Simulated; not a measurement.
# KCdCl3, ωPBEh: a self-consistent calculation at fixed positions

Program: an electronic-structure code (development build), plane waves with its own PAW datasets. The cell is a known structure type with other elements put in, then strained and with its atoms displaced. It was generated, and needn't be a real material.

## Input

Lengths are in Å, energies in eV and positions fractional. Keys for the starting density, mixing and convergence are left out.

```yaml
crystal:
  lattice:
    - [4.917467, 0.017525, -0.009543]
    - [0.017525, 4.964255, -0.024804]
    - [-0.009543, -0.024804, 4.907164]
  atoms:
    - { symbol: K, position: [0.996493, 0.992135, 0.9949] }
    - { symbol: Cd, position: [0.516328, 0.504107, 0.488021] }
    - { symbol: Cl, position: [0.988128, 0.498245, 0.501218] }
    - { symbol: Cl, position: [0.513981, 0.005796, 0.500242] }
    - { symbol: Cl, position: [0.498647, 0.487248, 0.998003] }
kpoints:
  mp_grid: { grid: [2, 2, 2], shift: [0, 0, 0] }
magnetization:
  spin_polarized: false
scf:
  occupations: { method: fermi_dirac }
hamiltonian:
  pseudopotentials: { kind: paw }
  xc: wpbeh
basis:
  ecutwfc: 420
```

## Result

The hybrid ran on the mesh above. Its free energy and density were then corrected to a 4×4×4 mesh, by adding the change that a PBE run showed between the two meshes.

- Free energy: -13044.3977 eV per cell, -2608.8795 eV per atom (its zero depends on the PAW datasets)
- Valence electrons: 50
- k-points at the start of the run: 8
- Spin: not polarised

Electrons near each atom are the smooth valence density's integral over a sphere (radii in Å: K 1.40, Cd 1.40, Cl 1.28). The spheres may overlap, only waves up to 11 Å⁻¹ are summed, and the values aren't ionic charges.

| Atom | Electrons |
|---|---|
| K 1 | 7.79 |
| Cd 2 | 18.92 |
| Cl 3 | 6.36 |
| Cl 4 | 6.33 |
| Cl 5 | 6.34 |

Long-wave Fourier components of the smooth valence density, as its integral over the cell times exp(-iG·r), in electrons:

| h k l | d, Å | Re | Im |
|---|---|---|---|
| 0 1 0 | 4.964 | -15.5 | 0.07 |
| 1 0 0 | 4.917 | -15.3 | 2.73 |
| 0 0 1 | 4.907 | -15.4 | -0.92 |
| 0 1 -1 | 3.507 | 16.0 | -1.46 |
| 1 1 0 | 3.506 | 15.9 | -0.94 |
| 1 -1 0 | 3.481 | 16.0 | -1.64 |
| 1 0 -1 | 3.480 | 15.8 | -3.36 |
| 0 1 1 | 3.472 | 16.0 | 0.97 |
| 1 0 1 | 3.467 | 16.0 | -0.85 |
| 1 1 -1 | 2.866 | 1.96 | 3.00 |
| 1 -1 1 | 2.845 | 1.63 | -0.13 |
| 1 1 1 | 2.839 | 1.57 | 1.37 |
| 1 -1 -1 | 2.833 | 1.72 | 1.49 |
| 0 2 0 | 2.482 | 23.3 | 0.07 |

This state isn't known to be the ground state.
